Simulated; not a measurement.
# Ho2Cl2O4H4, PBE: a self-consistent calculation at fixed positions

Program: an electronic-structure code (development build), plane waves with its own PAW datasets. The cell is disordered. It was generated, and needn't be a real material.

## Input

Lengths are in Å, energies in eV and positions fractional. Keys for the starting density, mixing and convergence are left out.

```yaml
crystal:
  lattice:
    - [5.397648, 0.533768, -0.040315]
    - [0.359865, 5.957271, -0.777262]
    - [-0.201086, -0.068585, 5.013622]
  atoms:
    - { symbol: Ho, position: [0.704489, 0.272495, 0.11687] }
    - { symbol: Ho, position: [0.203784, 0.154673, 0.620938] }
    - { symbol: Cl, position: [0.371038, 0.616658, 0.634358] }
    - { symbol: Cl, position: [0.356097, 0.886809, 0.081816] }
    - { symbol: O, position: [0.888459, 0.567558, 0.610724] }
    - { symbol: O, position: [0.681146, 0.681022, 0.906498] }
    - { symbol: H, position: [0.056021, 0.472996, 0.341658] }
    - { symbol: H, position: [0.011761, 0.913946, 0.970305] }
    - { symbol: O, position: [0.715926, 0.803884, 0.276131] }
    - { symbol: O, position: [0.269928, 0.584758, 0.210029] }
    - { symbol: H, position: [0.986015, 0.68239, 0.916584] }
    - { symbol: H, position: [0.079739, 0.758146, 0.443171] }
kpoints:
  mp_grid: { grid: [4, 3, 4], shift: [0.5, 0.5, 0.0] }
magnetization:
  spin_polarized: false
scf:
  occupations: { method: fermi_dirac }
  lower_state_search: "off"
hamiltonian:
  pseudopotentials: { kind: paw }
  xc: pbe
basis:
  ecutwfc: 420
```

## Result

- Free energy: -27111.4476 eV per cell, -2259.2873 eV per atom (its zero depends on the PAW datasets)
- Energy extrapolated to zero smearing: -27110.7002 eV per cell
- Valence electrons: 84
- k-points at the start of the run: 24
- Spin: not polarised

Electrons near each atom are the smooth valence density's integral over a sphere (radii in Å: Ho 1.40, Cl 1.28, O 0.95, H 0.66). The spheres may overlap, only waves up to 11 Å⁻¹ are summed, and the values aren't ionic charges.

| Atom | Electrons |
|---|---|
| Ho 1 | 18.78 |
| Ho 2 | 18.83 |
| Cl 3 | 6.21 |
| Cl 4 | 6.24 |
| O 5 | 5.37 |
| O 6 | 5.38 |
| H 7 | 0.51 |
| H 8 | 0.56 |
| O 9 | 5.32 |
| O 10 | 5.43 |
| H 11 | 0.44 |
| H 12 | 0.44 |

Long-wave Fourier components of the smooth valence density, as its integral over the cell times exp(-iG·r), in electrons:

| h k l | d, Å | Re | Im |
|---|---|---|---|
| 0 1 0 | 5.885 | -3.05 | -7.79 |
| 1 0 0 | 5.354 | -3.92 | -0.68 |
| 0 0 1 | 4.963 | 2.45 | -2.85 |
| 1 1 0 | 4.301 | 0.66 | -13.7 |
| 0 1 -1 | 4.085 | -2.13 | -1.57 |
| 1 -1 0 | 3.690 | 1.13 | -6.07 |
| 1 0 -1 | 3.689 | -26.7 | 12.6 |
| 1 0 1 | 3.593 | 4.93 | 27.5 |
| 0 1 1 | 3.558 | -0.91 | 2.99 |
| 1 1 -1 | 3.468 | 3.90 | 21.0 |
| 1 1 1 | 3.069 | 30.3 | -9.51 |
| 1 -1 1 | 3.064 | -11.8 | 17.8 |
| 0 2 0 | 2.943 | -17.8 | -15.8 |
| 1 -1 -1 | 2.868 | -21.3 | -18.9 |

This state isn't known to be the ground state.
